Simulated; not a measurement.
# Er2Br2O4H4, PBE: a self-consistent calculation at fixed positions

Program: an electronic-structure code (development build), plane waves with its own PAW datasets. The cell is a known structure type with other elements put in, at an estimated volume. It was generated, and needn't be a real material.

## Input

Lengths are in Å, energies in eV and positions fractional. Keys for the starting density, mixing and convergence are left out.

```yaml
crystal:
  lattice:
    - [6.327427, 0.0, 0.0]
    - [0.0, 3.659644, 0.0]
    - [-1.881758, 0.0, 6.444727]
  atoms:
    - { symbol: Er, position: [0.28392, 0.25, 0.11139] }
    - { symbol: Er, position: [0.71608, 0.75, 0.88861] }
    - { symbol: Br, position: [0.2312, 0.75, 0.4264] }
    - { symbol: Br, position: [0.7688, 0.25, 0.5736] }
    - { symbol: O, position: [0.1063, 0.75, 0.9087] }
    - { symbol: O, position: [0.8937, 0.25, 0.0913] }
    - { symbol: H, position: [0.1304, 0.75, 0.7686] }
    - { symbol: H, position: [0.8696, 0.25, 0.2314] }
    - { symbol: O, position: [0.5479, 0.75, 0.1612] }
    - { symbol: O, position: [0.4521, 0.25, 0.8388] }
    - { symbol: H, position: [0.6557, 0.75, 0.301] }
    - { symbol: H, position: [0.3443, 0.25, 0.699] }
kpoints:
  mp_grid: { grid: [3, 5, 3], shift: [0.5, 0.0, 0.5] }
magnetization:
  spin_polarized: false
scf:
  occupations: { method: fermi_dirac }
  lower_state_search: "off"
hamiltonian:
  pseudopotentials: { kind: paw }
  xc: pbe
basis:
  ecutwfc: 420
```

## Result

- Free energy: -32082.6403 eV per cell, -2673.5534 eV per atom (its zero depends on the PAW datasets)
- Energy extrapolated to zero smearing: -32081.9934 eV per cell
- Valence electrons: 86
- k-points at the start of the run: 15
- Spin: not polarised

Electrons near each atom are the smooth valence density's integral over a sphere (radii in Å: Er 1.40, Br 1.40, O 0.95, H 0.66). The spheres may overlap, only waves up to 11 Å⁻¹ are summed, and the values aren't ionic charges.

| Atom | Electrons |
|---|---|
| Er 1 | 19.90 |
| Er 2 | 19.90 |
| Br 3 | 6.14 |
| Br 4 | 6.14 |
| O 5 | 5.83 |
| O 6 | 5.83 |
| H 7 | 0.99 |
| H 8 | 0.99 |
| O 9 | 5.83 |
| O 10 | 5.83 |
| H 11 | 0.99 |
| H 12 | 0.99 |

Long-wave Fourier components of the smooth valence density, as its integral over the cell times exp(-iG·r), in electrons:

| h k l | d, Å | Re | Im |
|---|---|---|---|
| 0 0 1 | 6.445 | 34.8 | 0.00 |
| 1 0 0 | 6.074 | -8.55 | 0.00 |
| 1 0 -1 | 5.208 | 14.2 | 0.00 |
| 1 0 1 | 3.907 | -21.2 | 0.00 |
| 1 0 -2 | 3.248 | 22.5 | 0.00 |
| 0 0 2 | 3.222 | 6.88 | 0.00 |
| 0 1 1 | 3.182 | -13.6 | 0.00 |
| 0 1 -1 | 3.182 | 13.6 | 0.00 |
| 1 1 0 | 3.135 | -19.9 | 0.00 |
| 1 -1 0 | 3.135 | 19.9 | 0.00 |
| 2 0 -1 | 3.103 | -17.1 | 0.00 |
| 2 0 0 | 3.037 | -23.0 | 0.00 |
| 1 1 -1 | 2.994 | -14.8 | 0.00 |
| 1 -1 -1 | 2.994 | 14.8 | 0.00 |

This state isn't known to be the ground state.
